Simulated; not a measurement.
# Ce2Rb2Te4, a composed functional: a self-consistent calculation at fixed positions

Program: an electronic-structure code (development build), plane waves with its own PAW datasets. The cell is strained, with displaced atoms. It was generated, and needn't be a real material.

## Input

Lengths are in Å, energies in eV and positions fractional. Keys for the starting density, mixing and convergence are left out.

```yaml
crystal:
  lattice:
    - [7.028311, 4.146103, 0.004422]
    - [-2.35393, 4.165433, 0.006754]
    - [-2.350468, 1.404636, 8.610857]
  atoms:
    - { symbol: Ce, position: [0.992717, 0.008159, 0.010112] }
    - { symbol: Ce, position: [0.534652, 0.496247, 0.014748] }
    - { symbol: Rb, position: [0.236474, 0.270733, 0.506345] }
    - { symbol: Rb, position: [0.756086, 0.761019, 0.493474] }
    - { symbol: Te, position: [0.137944, 0.602332, 0.773573] }
    - { symbol: Te, position: [0.622529, 0.10717, 0.792439] }
    - { symbol: Te, position: [0.383243, 0.840951, 0.224276] }
    - { symbol: Te, position: [0.866366, 0.395224, 0.208688] }
kpoints:
  mp_grid: { grid: [3, 4, 2], shift: [0.5, 0.0, 0.0] }
magnetization:
  spin_polarized: false
scf:
  occupations: { method: methfessel_paxton, width: 0.0406 }
  lower_state_search: standard
hamiltonian:
  pseudopotentials: { kind: paw }
  xc: { exchange: r2scan, correlation: pbe }
basis:
  ecutwfc: 500
```

## Result

- Free energy: -47722.6424 eV per cell, -5965.3303 eV per atom (its zero depends on the PAW datasets)
- Energy extrapolated to zero smearing: -47722.6411 eV per cell
- Valence electrons: 106
- k-points at the start of the run: 14
- Spin: not polarised

Electrons near each atom are the smooth valence density's integral over a sphere (radii in Å: Ce 1.40, Rb 1.40, Te 1.40). The spheres may overlap, only waves up to 11 Å⁻¹ are summed, and the values aren't ionic charges.

| Atom | Electrons |
|---|---|
| Ce 1 | 9.14 |
| Ce 2 | 9.19 |
| Rb 3 | 7.48 |
| Rb 4 | 7.47 |
| Te 5 | 14.14 |
| Te 6 | 14.19 |
| Te 7 | 14.17 |
| Te 8 | 14.28 |

Long-wave Fourier components of the smooth valence density, as its integral over the cell times exp(-iG·r), in electrons:

| h k l | d, Å | Re | Im |
|---|---|---|---|
| 0 0 1 | 8.608 | 17.2 | -1.53 |
| 1 0 0 | 8.060 | -1.01 | 2.72 |
| 1 0 -1 | 6.399 | -4.06 | 3.74 |
| 1 0 1 | 5.475 | 1.44 | 5.17 |
| 0 1 1 | 4.612 | 3.60 | 0.76 |
| 0 1 0 | 4.606 | -3.79 | 2.11 |
| 0 0 2 | 4.304 | -18.6 | -2.35 |
| 1 1 0 | 4.106 | 0.81 | -0.43 |
| 1 0 -2 | 4.068 | 2.63 | 6.06 |
| 1 -1 -1 | 4.044 | -4.93 | -0.39 |
| 2 0 0 | 4.030 | -0.20 | -2.69 |
| 1 1 1 | 3.963 | -21.7 | -6.41 |
| 1 -1 0 | 3.900 | -21.7 | 5.06 |
| 2 0 -1 | 3.889 | -21.8 | 0.85 |

This state isn't known to be the ground state.
